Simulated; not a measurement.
# Na4Mg2C3O12, a composed functional: a self-consistent calculation at fixed positions

Program: an electronic-structure code (development build), plane waves with its own PAW datasets. The cell is a crystal's, with a point defect. It was generated, and needn't be a real material.

## Input

Lengths are in Å, energies in eV and positions fractional. Keys for the starting density, mixing and convergence are left out.

```yaml
crystal:
  lattice:
    - [7.388111, 4.277552, -0.071264]
    - [-2.46544, 4.282291, -0.046331]
    - [-2.477867, 1.361052, 5.316456]
  atoms:
    - { symbol: Na, position: [0.103555, 0.691457, 0.586589] }
    - { symbol: Na, position: [0.608457, 0.212519, 0.584036] }
    - { symbol: Na, position: [0.389046, 0.788637, 0.416452] }
    - { symbol: Na, position: [0.906506, 0.296013, 0.427885] }
    - { symbol: Mg, position: [0.005749, 0.993238, 0.999583] }
    - { symbol: Mg, position: [0.509687, 0.519242, 0.985372] }
    - { symbol: C, position: [0.192546, 0.395312, 0.236323] }
    - { symbol: C, position: [0.705802, 0.892064, 0.23231] }
    - { symbol: C, position: [0.286192, 0.116343, 0.763442] }
    - { symbol: O, position: [0.355668, 0.345429, 0.236336] }
    - { symbol: O, position: [0.856424, 0.82479, 0.231783] }
    - { symbol: O, position: [0.155185, 0.647615, 0.239394] }
    - { symbol: O, position: [0.66206, 0.148819, 0.216154] }
    - { symbol: O, position: [0.1061, 0.214638, 0.231208] }
    - { symbol: O, position: [0.606951, 0.668328, 0.245293] }
    - { symbol: O, position: [0.149076, 0.185565, 0.778373] }
    - { symbol: O, position: [0.655769, 0.633779, 0.781276] }
    - { symbol: O, position: [0.341074, 0.879565, 0.754085] }
    - { symbol: O, position: [0.834433, 0.37361, 0.771301] }
    - { symbol: O, position: [0.398328, 0.330877, 0.769365] }
    - { symbol: O, position: [0.902042, 0.798485, 0.781883] }
kpoints:
  mp_grid: { grid: [3, 4, 4], shift: [0.0, 0.5, 0.0] }
magnetization:
  spin_polarized: false
scf:
  occupations: { method: fermi_dirac, width: 0.0742 }
  lower_state_search: "off"
hamiltonian:
  pseudopotentials: { kind: paw }
  xc: { exchange: { rpbe: 0.7, slater: 0.3 }, correlation: pbesol }
basis:
  ecutwfc: 420
```

## Result

- Free energy: -17269.8161 eV per cell, -822.3722 eV per atom (its zero depends on the PAW datasets)
- Energy extrapolated to zero smearing: -17269.7198 eV per cell
- Valence electrons: 140
- k-points at the start of the run: 24
- Spin: not polarised

Electrons near each atom are the smooth valence density's integral over a sphere (radii in Å: Na 1.40, Mg 1.40, C 1.06, O 0.95). The spheres may overlap, only waves up to 11 Å⁻¹ are summed, and the values aren't ionic charges.

| Atom | Electrons |
|---|---|
| Na 1 | 8.41 |
| Na 2 | 8.36 |
| Na 3 | 8.40 |
| Na 4 | 8.38 |
| Mg 5 | 9.92 |
| Mg 6 | 10.07 |
| C 7 | 6.09 |
| C 8 | 5.47 |
| C 9 | 5.61 |
| O 10 | 5.80 |
| O 11 | 5.91 |
| O 12 | 6.02 |
| O 13 | 5.97 |
| O 14 | 6.17 |
| O 15 | 5.85 |
| O 16 | 6.03 |
| O 17 | 5.35 |
| O 18 | 5.97 |
| O 19 | 5.32 |
| O 20 | 5.81 |
| O 21 | 5.36 |

Long-wave Fourier components of the smooth valence density, as its integral over the cell times exp(-iG·r), in electrons:

| h k l | d, Å | Re | Im |
|---|---|---|---|
| 1 0 0 | 8.213 | 0.45 | -3.30 |
| 0 0 1 | 5.327 | -1.35 | -2.06 |
| 1 0 -1 | 5.158 | -2.40 | 3.24 |
| 0 1 0 | 4.515 | -3.66 | -1.55 |
| 0 1 1 | 4.450 | 4.27 | 1.56 |
| 1 1 0 | 4.160 | 13.0 | 0.42 |
| 1 -1 -1 | 4.119 | 12.3 | -0.73 |
| 2 0 0 | 4.106 | 7.78 | -3.70 |
| 1 0 1 | 3.998 | 2.08 | 0.03 |
| 2 0 -1 | 3.791 | 15.5 | -4.09 |
| 1 -1 0 | 3.780 | 12.3 | 0.34 |
| 1 1 1 | 3.734 | 13.8 | 2.09 |
| 2 1 0 | 3.225 | -4.11 | 5.27 |
| 2 -1 -1 | 3.210 | -0.87 | -1.45 |

This state isn't known to be the ground state.
